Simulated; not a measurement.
# Al2Bi2Ca, revPBE: a self-consistent calculation at fixed positions

Program: an electronic-structure code (development build), plane waves with its own PAW datasets. The cell is a known structure type with other elements put in, then strained and with its atoms displaced. It was generated, and needn't be a real material.

## Input

Lengths are in Å, energies in eV and positions fractional. Keys for the starting density, mixing and convergence are left out.

```yaml
crystal:
  lattice:
    - [2.293227, 4.198636, 0.027661]
    - [-2.2091, 4.150065, -0.051509]
    - [0.128547, -0.022356, 7.354101]
  atoms:
    - { symbol: Al, position: [0.313122, 0.351119, 0.643237] }
    - { symbol: Al, position: [0.657751, 0.654601, 0.369156] }
    - { symbol: Bi, position: [0.31236, 0.333771, 0.238794] }
    - { symbol: Bi, position: [0.66131, 0.664588, 0.758052] }
    - { symbol: Ca, position: [0.020306, 0.963229, 0.993029] }
kpoints:
  mp_grid: { grid: [5, 5, 3], shift: [0.5, 0.5, 0.5] }
magnetization:
  spin_polarized: false
scf:
  occupations: { method: fermi_dirac, width: 0.0331 }
  lower_state_search: "off"
hamiltonian:
  pseudopotentials: { kind: paw }
  xc: revpbe
basis:
  ecutwfc: 420
```

## Result

- Free energy: -27714.4303 eV per cell, -5542.8861 eV per atom (its zero depends on the PAW datasets)
- Energy extrapolated to zero smearing: -27714.4264 eV per cell
- Valence electrons: 46
- k-points at the start of the run: 38
- Spin: not polarised

Electrons near each atom are the smooth valence density's integral over a sphere (radii in Å: Al 1.40, Bi 1.40, Ca 1.40). The spheres may overlap, only waves up to 11 Å⁻¹ are summed, and the values aren't ionic charges.

| Atom | Electrons |
|---|---|
| Al 1 | 1.94 |
| Al 2 | 1.91 |
| Bi 3 | 13.01 |
| Bi 4 | 13.04 |
| Ca 5 | 8.45 |

Long-wave Fourier components of the smooth valence density, as its integral over the cell times exp(-iG·r), in electrons:

| h k l | d, Å | Re | Im |
|---|---|---|---|
| 0 0 1 | 7.351 | 7.35 | 0.53 |
| 1 1 0 | 4.174 | -5.33 | -0.32 |
| 1 0 0 | 3.996 | -3.59 | -1.77 |
| 0 1 0 | 3.926 | -4.92 | 1.53 |
| 0 0 2 | 3.675 | -12.9 | 0.22 |
| 1 1 -1 | 3.639 | -8.43 | -0.72 |
| 1 1 1 | 3.619 | 20.9 | 2.42 |
| 1 0 1 | 3.553 | -9.02 | -2.04 |
| 0 1 -1 | 3.513 | 21.0 | 1.10 |
| 1 0 -1 | 3.470 | 21.2 | -0.02 |
| 0 1 1 | 3.416 | -8.65 | 1.36 |
| 1 1 -2 | 2.767 | 10.9 | 0.42 |
| 1 1 2 | 2.749 | 14.6 | 1.95 |
| 1 0 2 | 2.744 | 9.64 | 0.29 |

This state isn't known to be the ground state.
